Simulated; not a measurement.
# ErH2, PBE: a self-consistent calculation at fixed positions

Program: an electronic-structure code (development build), plane waves with its own PAW datasets. The cell is a known structure type with other elements put in, at an estimated volume. It was generated, and needn't be a real material.

## Input

Lengths are in Å, energies in eV and positions fractional. Keys for the starting density, mixing and convergence are left out.

```yaml
crystal:
  lattice:
    - [0.0, 2.523137, 2.523137]
    - [2.523137, 0.0, 2.523137]
    - [2.523137, 2.523137, 0.0]
  atoms:
    - { symbol: Er, position: [0.0, 0.0, 0.0] }
    - { symbol: H, position: [0.25, 0.25, 0.25] }
    - { symbol: H, position: [0.75, 0.75, 0.75] }
kpoints:
  mp_grid: { grid: [6, 6, 6], shift: [0.0, 0.0, 0.0] }
magnetization:
  spin_polarized: false
scf:
  occupations: { method: fermi_dirac, width: 0.0384 }
  lower_state_search: "off"
hamiltonian:
  pseudopotentials: { kind: paw }
  xc: pbe
basis:
  ecutwfc: 420
```

## Result

- Free energy: -12119.2658 eV per cell, -4039.7553 eV per atom (its zero depends on the PAW datasets)
- Energy extrapolated to zero smearing: -12119.1975 eV per cell
- Valence electrons: 24
- k-points at the start of the run: 16
- Spin: not polarised

Electrons near each atom are the smooth valence density's integral over a sphere (radii in Å: Er 1.40, H 0.66). The spheres may overlap, only waves up to 11 Å⁻¹ are summed, and the values aren't ionic charges.

| Atom | Electrons |
|---|---|
| Er 1 | 20.11 |
| H 2 | 0.71 |
| H 3 | 0.71 |

Long-wave Fourier components of the smooth valence density, as its integral over the cell times exp(-iG·r), in electrons:

| h k l | d, Å | Re | Im |
|---|---|---|---|
| 0 0 1 | 2.913 | 14.3 | 0.00 |
| 0 1 0 | 2.913 | 14.3 | 0.00 |
| 1 0 0 | 2.913 | 14.3 | 0.00 |
| 1 1 1 | 2.913 | 14.3 | 0.00 |
| 0 1 1 | 2.523 | 11.5 | 0.00 |
| 1 0 1 | 2.523 | 11.5 | 0.00 |
| 1 1 0 | 2.523 | 11.5 | 0.00 |
| 0 1 -1 | 1.784 | 9.70 | 0.00 |
| 1 0 -1 | 1.784 | 9.70 | 0.00 |
| 1 1 2 | 1.784 | 9.70 | 0.00 |
| 1 2 1 | 1.784 | 9.70 | 0.00 |
| 1 -1 0 | 1.784 | 9.70 | 0.00 |
| 2 1 1 | 1.784 | 9.70 | 0.00 |
| 0 1 2 | 1.522 | 6.85 | 0.00 |

This state isn't known to be the ground state.
